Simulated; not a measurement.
# Cu10Sr2, r2SCAN: a self-consistent calculation at fixed positions

Program: an electronic-structure code (development build), plane waves with its own PAW datasets. The cell is a slab in vacuum. It was generated, and needn't be a real material.

## Input

Lengths are in Å, energies in eV and positions fractional. Keys for the starting density, mixing and convergence are left out.

```yaml
crystal:
  lattice:
    - [5.26317, 0.0, 0.0]
    - [-0.390768, 4.126363, 0.0]
    - [0.0, 0.0, 25.60577722]
  atoms:
    - { symbol: Cu, position: [0.1753, 0.022606, 0.48575373] }
    - { symbol: Cu, position: [0.672735, 0.023066, 0.66804366] }
    - { symbol: Cu, position: [0.197479, 0.001991, 0.36662022] }
    - { symbol: Cu, position: [0.690318, 0.031332, 0.54370961] }
    - { symbol: Sr, position: [0.715478, 0.003512, 0.4317097] }
    - { symbol: Sr, position: [0.176165, 0.030554, 0.60952098] }
    - { symbol: Cu, position: [0.929612, 0.510926, 0.3357449] }
    - { symbol: Cu, position: [0.439916, 0.521491, 0.51809299] }
    - { symbol: Cu, position: [0.446575, 0.500296, 0.33195634] }
    - { symbol: Cu, position: [0.941146, 0.532688, 0.51646854] }
    - { symbol: Cu, position: [0.186448, 0.502085, 0.42673867] }
    - { symbol: Cu, position: [0.691989, 0.532665, 0.60164765] }
kpoints:
  mp_grid: { grid: [4, 4, 1], shift: [0.5, 0.5, 0.0] }
magnetization:
  spin_polarized: false
scf:
  occupations: { method: fermi_dirac }
  lower_state_search: "off"
hamiltonian:
  pseudopotentials: { kind: paw }
  xc: r2scan
efield:
  axis: 3
  dipole_correction: true
basis:
  ecutwfc: 500
```

## Result

- Free energy: -73418.2392 eV per cell, -6118.1866 eV per atom (its zero depends on the PAW datasets)
- Energy extrapolated to zero smearing: -73418.1619 eV per cell
- Valence electrons: 210
- k-points at the start of the run: 8
- Spin: not polarised

Electrons near each atom are the smooth valence density's integral over a sphere (radii in Å: Cu 1.40, Sr 1.40). The spheres may overlap, only waves up to 11 Å⁻¹ are summed, and the values aren't ionic charges.

| Atom | Electrons |
|---|---|
| Cu 1 | 18.60 |
| Cu 2 | 18.18 |
| Cu 3 | 18.44 |
| Cu 4 | 18.64 |
| Sr 5 | 8.10 |
| Sr 6 | 8.03 |
| Cu 7 | 18.26 |
| Cu 8 | 18.58 |
| Cu 9 | 18.24 |
| Cu 10 | 18.64 |
| Cu 11 | 18.52 |
| Cu 12 | 18.49 |

Long-wave Fourier components of the smooth valence density, as the integral over the cell of the density times exp(-iG·r), in electrons:

| h k l | d, Å | Re | Im |
|---|---|---|---|
| 0 0 1 | 25.606 | -164 | -17.7 |
| 0 0 2 | 12.803 | 65.5 | 15.4 |
| 0 0 3 | 8.535 | 9.30 | 7.27 |
| 0 0 4 | 6.401 | -15.1 | -31.0 |
| 1 0 0 | 5.240 | 0.59 | 2.19 |
| 1 0 1 | 5.133 | -42.9 | -14.7 |
| 1 0 -1 | 5.133 | 35.6 | 19.0 |
| 0 0 5 | 5.121 | -26.0 | 35.8 |
| 1 0 2 | 4.849 | 63.4 | 14.1 |
| 1 0 -2 | 4.849 | -45.8 | -33.8 |
| 1 0 3 | 4.465 | -51.0 | -7.83 |
| 1 0 -3 | 4.465 | 33.1 | 30.3 |
| 0 0 6 | 4.268 | 56.7 | -19.9 |
| 0 1 0 | 4.126 | -20.0 | 0.84 |

This state isn't known to be the ground state.
